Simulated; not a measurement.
# O6H5Gd3, PBE: a self-consistent calculation at fixed positions

Program: an electronic-structure code (development build), plane waves with its own PAW datasets. The system is an isolated atom, molecule or cluster in a periodic box.

## Input

Lengths are in Å, energies in eV and positions fractional. Keys for the starting density, mixing and convergence are left out.

```yaml
crystal:
  lattice:
    - [16.686439, 0.0, 0.0]
    - [0.0, 16.686439, 0.0]
    - [0.0, 0.0, 16.686439]
  atoms:
    - { symbol: O, position: [0.5, 0.5, 0.5] }
    - { symbol: H, position: [0.45870718, 0.534492318, 0.5] }
    - { symbol: Gd, position: [0.456803259, 0.410402334, 0.608232898] }
    - { symbol: Gd, position: [0.456803259, 0.410402334, 0.391767102] }
    - { symbol: O, position: [0.512800584, 0.328197291, 0.5] }
    - { symbol: O, position: [0.603812166, 0.430620038, 0.608232898] }
    - { symbol: H, position: [0.645104987, 0.39612772, 0.608232898] }
    - { symbol: H, position: [0.563318194, 0.346711792, 0.5] }
    - { symbol: Gd, position: [0.647005103, 0.520217703, 0.5] }
    - { symbol: O, position: [0.591011582, 0.602422746, 0.608232898] }
    - { symbol: H, position: [0.540493973, 0.583908245, 0.608232898] }
    - { symbol: O, position: [0.5, 0.5, 0.716465795] }
    - { symbol: O, position: [0.3576149, 0.403013006, 0.5] }
    - { symbol: H, position: [0.34839011, 0.350006188, 0.5] }
kpoints:
  mp_grid: { grid: [1, 1, 1], shift: [0.0, 0.0, 0.0] }
magnetization:
  spin_polarized: false
scf:
  occupations: { method: fermi_dirac }
  lower_state_search: "off"
hamiltonian:
  pseudopotentials: { kind: paw }
  xc: pbe
basis:
  ecutwfc: 420
```

## Result

- Free energy: -31458.7314 eV per cell, -2247.0522 eV per atom (its zero depends on the PAW datasets)
- Energy extrapolated to zero smearing: -31457.3389 eV per cell
- Valence electrons: 95
- k-points at the start of the run: 1
- Spin: not polarised

Electrons near each atom are the smooth valence density's integral over a sphere (radii in Å: O 0.95, H 0.66, Gd 1.40). The spheres may overlap, only waves up to 11 Å⁻¹ are summed, and the values aren't ionic charges.

| Atom | Electrons |
|---|---|
| O 1 | 5.90 |
| H 2 | 1.26 |
| Gd 3 | 15.77 |
| Gd 4 | 15.84 |
| O 5 | 5.86 |
| O 6 | 5.85 |
| H 7 | 1.27 |
| H 8 | 1.27 |
| Gd 9 | 15.79 |
| O 10 | 5.78 |
| H 11 | 1.26 |
| O 12 | 5.31 |
| O 13 | 5.87 |
| H 14 | 1.27 |

Long-wave Fourier components of the smooth valence density, as its integral over the cell times exp(-iG·r), in electrons:

| h k l | d, Å | Re | Im |
|---|---|---|---|
| 0 0 1 | 16.686 | -77.5 | 15.2 |
| 0 1 0 | 16.686 | -80.7 | -25.3 |
| 1 0 0 | 16.686 | -80.0 | 7.76 |
| 0 1 1 | 11.799 | 64.4 | 7.54 |
| 0 1 -1 | 11.799 | 66.1 | 34.9 |
| 1 0 1 | 11.799 | 58.8 | -21.1 |
| 1 0 -1 | 11.799 | 69.0 | 5.69 |
| 1 1 0 | 11.799 | 58.2 | 14.9 |
| 1 -1 0 | 11.799 | 76.5 | -31.6 |
| 1 1 1 | 9.634 | -40.1 | 0.88 |
| 1 1 -1 | 9.634 | -50.3 | -23.2 |
| 1 -1 1 | 9.634 | -57.7 | 40.0 |
| 1 -1 -1 | 9.634 | -64.5 | 15.4 |
| 0 0 2 | 8.343 | 40.8 | -15.8 |

This state isn't known to be the ground state.
